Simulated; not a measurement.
# GeBaAs2O8, a composed functional: a self-consistent calculation at fixed positions

Program: an electronic-structure code (development build), plane waves with its own PAW datasets. The cell is a known structure type with other elements put in, at an estimated volume. It was generated, and needn't be a real material.

## Input

Lengths are in Å, energies in eV and positions fractional. Keys for the starting density, mixing and convergence are left out.

```yaml
crystal:
  lattice:
    - [4.059767, 2.586407, 0.0]
    - [4.059767, -2.586407, 0.0]
    - [0.678946, 0.0, -7.832832]
  atoms:
    - { symbol: Ge, position: [0.0, 0.0, 0.0] }
    - { symbol: Ba, position: [0.0, 0.0, 0.5] }
    - { symbol: As, position: [0.36962, 0.36962, 0.80495] }
    - { symbol: As, position: [0.63038, 0.63038, 0.19505] }
    - { symbol: O, position: [0.2314, 0.2314, 0.9527] }
    - { symbol: O, position: [0.7686, 0.7686, 0.0473] }
    - { symbol: O, position: [0.3175, 0.3175, 0.6172] }
    - { symbol: O, position: [0.6825, 0.6825, 0.3828] }
    - { symbol: O, position: [0.7288, 0.2294, 0.826] }
    - { symbol: O, position: [0.7706, 0.2712, 0.174] }
    - { symbol: O, position: [0.2712, 0.7706, 0.174] }
    - { symbol: O, position: [0.2294, 0.7288, 0.826] }
kpoints:
  mp_grid: { grid: [4, 4, 3], shift: [0.0, 0.0, 0.5] }
magnetization:
  spin_polarized: false
scf:
  occupations: { method: fermi_dirac, width: 0.0269 }
  lower_state_search: "off"
hamiltonian:
  pseudopotentials: { kind: paw }
  xc: { exchange: { b88: 0.86, slater: 0.14 }, correlation: lyp }
basis:
  ecutwfc: 420
```

## Result

- Free energy: -24444.8456 eV per cell, -2037.0705 eV per atom (its zero depends on the PAW datasets)
- Energy extrapolated to zero smearing: -24444.8456 eV per cell
- Valence electrons: 102
- k-points at the start of the run: 17
- Spin: not polarised

Electrons near each atom are the smooth valence density's integral over a sphere (radii in Å: Ge 1.40, Ba 1.40, As 1.40, O 0.95). The spheres may overlap, only waves up to 11 Å⁻¹ are summed, and the values aren't ionic charges.

| Atom | Electrons |
|---|---|
| Ge 1 | 14.29 |
| Ba 2 | 7.31 |
| As 3 | 18.87 |
| As 4 | 18.87 |
| O 5 | 6.05 |
| O 6 | 6.05 |
| O 7 | 5.91 |
| O 8 | 5.91 |
| O 9 | 5.99 |
| O 10 | 5.99 |
| O 11 | 5.99 |
| O 12 | 5.99 |

Long-wave Fourier components of the smooth valence density, as its integral over the cell times exp(-iG·r), in electrons:

| h k l | d, Å | Re | Im |
|---|---|---|---|
| 0 0 1 | 7.833 | 27.1 | 0.00 |
| 0 1 0 | 4.358 | -2.49 | 0.00 |
| 1 0 0 | 4.358 | -2.49 | 0.00 |
| 1 1 0 | 4.045 | 17.5 | 0.00 |
| 0 0 2 | 3.916 | -3.93 | 0.00 |
| 0 1 1 | 3.886 | 29.5 | 0.00 |
| 1 0 1 | 3.886 | 29.5 | 0.00 |
| 0 1 -1 | 3.735 | -19.5 | 0.00 |
| 1 0 -1 | 3.735 | -19.5 | 0.00 |
| 1 1 1 | 3.727 | -20.0 | 0.00 |
| 1 1 -1 | 3.474 | 38.3 | 0.00 |
| 0 1 2 | 2.983 | 29.3 | 0.00 |
| 1 0 2 | 2.983 | 29.3 | 0.00 |
| 1 1 2 | 2.943 | -12.4 | 0.00 |

This state isn't known to be the ground state.
